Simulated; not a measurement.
# BiBa2Sb2K2H2F4, r2SCAN: a self-consistent calculation at fixed positions

Program: an electronic-structure code (development build), plane waves with its own PAW datasets. The cell is a stack of two films. It was generated, and needn't be a real material.

## Input

Lengths are in Å, energies in eV and positions fractional. Keys for the starting density, mixing and convergence are left out.

```yaml
crystal:
  lattice:
    - [5.174331, -0.023158, 0.037981]
    - [-2.342754, -5.433572, -0.012224]
    - [0.082305, -0.010187, 10.893118]
  atoms:
    - { symbol: Bi, position: [0.228915, 0.398666, 0.3051] }
    - { symbol: Ba, position: [0.531562, 0.052981, 0.47979] }
    - { symbol: Ba, position: [0.889228, 0.738939, 0.133729] }
    - { symbol: Sb, position: [0.612579, 0.189134, 0.121038] }
    - { symbol: Sb, position: [0.828848, 0.612672, 0.48032] }
    - { symbol: K, position: [0.628453, 0.434852, 0.696709] }
    - { symbol: K, position: [0.297966, 0.689621, 0.868287] }
    - { symbol: H, position: [0.82967, 0.24136, 0.885382] }
    - { symbol: H, position: [0.123845, 0.92646, 0.70147] }
    - { symbol: F, position: [0.005425, 0.301605, 0.926558] }
    - { symbol: F, position: [0.042486, 0.735079, 0.749761] }
    - { symbol: F, position: [0.623549, 0.135116, 0.835104] }
    - { symbol: F, position: [0.18876, 0.112003, 0.643976] }
kpoints:
  mp_grid: { grid: [4, 4, 2], shift: [0.5, 0.0, 0.5] }
magnetization:
  spin_polarized: false
scf:
  occupations: { method: fermi_dirac }
  lower_state_search: "off"
hamiltonian:
  pseudopotentials: { kind: paw }
  xc: r2scan
basis:
  ecutwfc: 500
```

## Result

- Free energy: -43699.1102 eV per cell, -3361.4700 eV per atom (its zero depends on the PAW datasets)
- Energy extrapolated to zero smearing: -43699.0456 eV per cell
- Valence electrons: 113
- k-points at the start of the run: 16
- Spin: not polarised

Electrons near each atom are the smooth valence density's integral over a sphere (radii in Å: Bi 1.40, Ba 1.40, Sb 1.40, K 1.40, H 0.66, F 0.96). The spheres may overlap, only waves up to 11 Å⁻¹ are summed, and the values aren't ionic charges.

| Atom | Electrons |
|---|---|
| Bi 1 | 12.74 |
| Ba 2 | 7.40 |
| Ba 3 | 7.40 |
| Sb 4 | 13.12 |
| Sb 5 | 13.25 |
| K 6 | 8.12 |
| K 7 | 8.19 |
| H 8 | 1.32 |
| H 9 | 0.80 |
| F 10 | 6.91 |
| F 11 | 6.87 |
| F 12 | 6.83 |
| F 13 | 6.78 |

Long-wave Fourier components of the smooth valence density, as its integral over the cell times exp(-iG·r), in electrons:

| h k l | d, Å | Re | Im |
|---|---|---|---|
| 0 0 1 | 10.892 | -2.86 | 4.06 |
| 0 0 2 | 5.446 | -4.67 | 0.82 |
| 0 1 0 | 5.444 | -10.5 | -11.8 |
| 0 1 1 | 4.873 | 0.09 | -3.18 |
| 0 1 -1 | 4.866 | 13.7 | -13.4 |
| 1 0 0 | 4.760 | 1.26 | 7.36 |
| 1 -1 0 | 4.582 | -13.1 | -18.5 |
| 1 0 1 | 4.385 | 0.14 | 3.99 |
| 1 0 -1 | 4.339 | -3.78 | -2.66 |
| 1 -1 1 | 4.242 | -7.46 | 8.34 |
| 1 -1 -1 | 4.205 | -26.1 | 19.7 |
| 0 1 2 | 3.854 | -0.58 | -7.63 |
| 0 1 -2 | 3.847 | 7.43 | 14.3 |
| 0 0 3 | 3.631 | -15.5 | -8.04 |

This state isn't known to be the ground state.
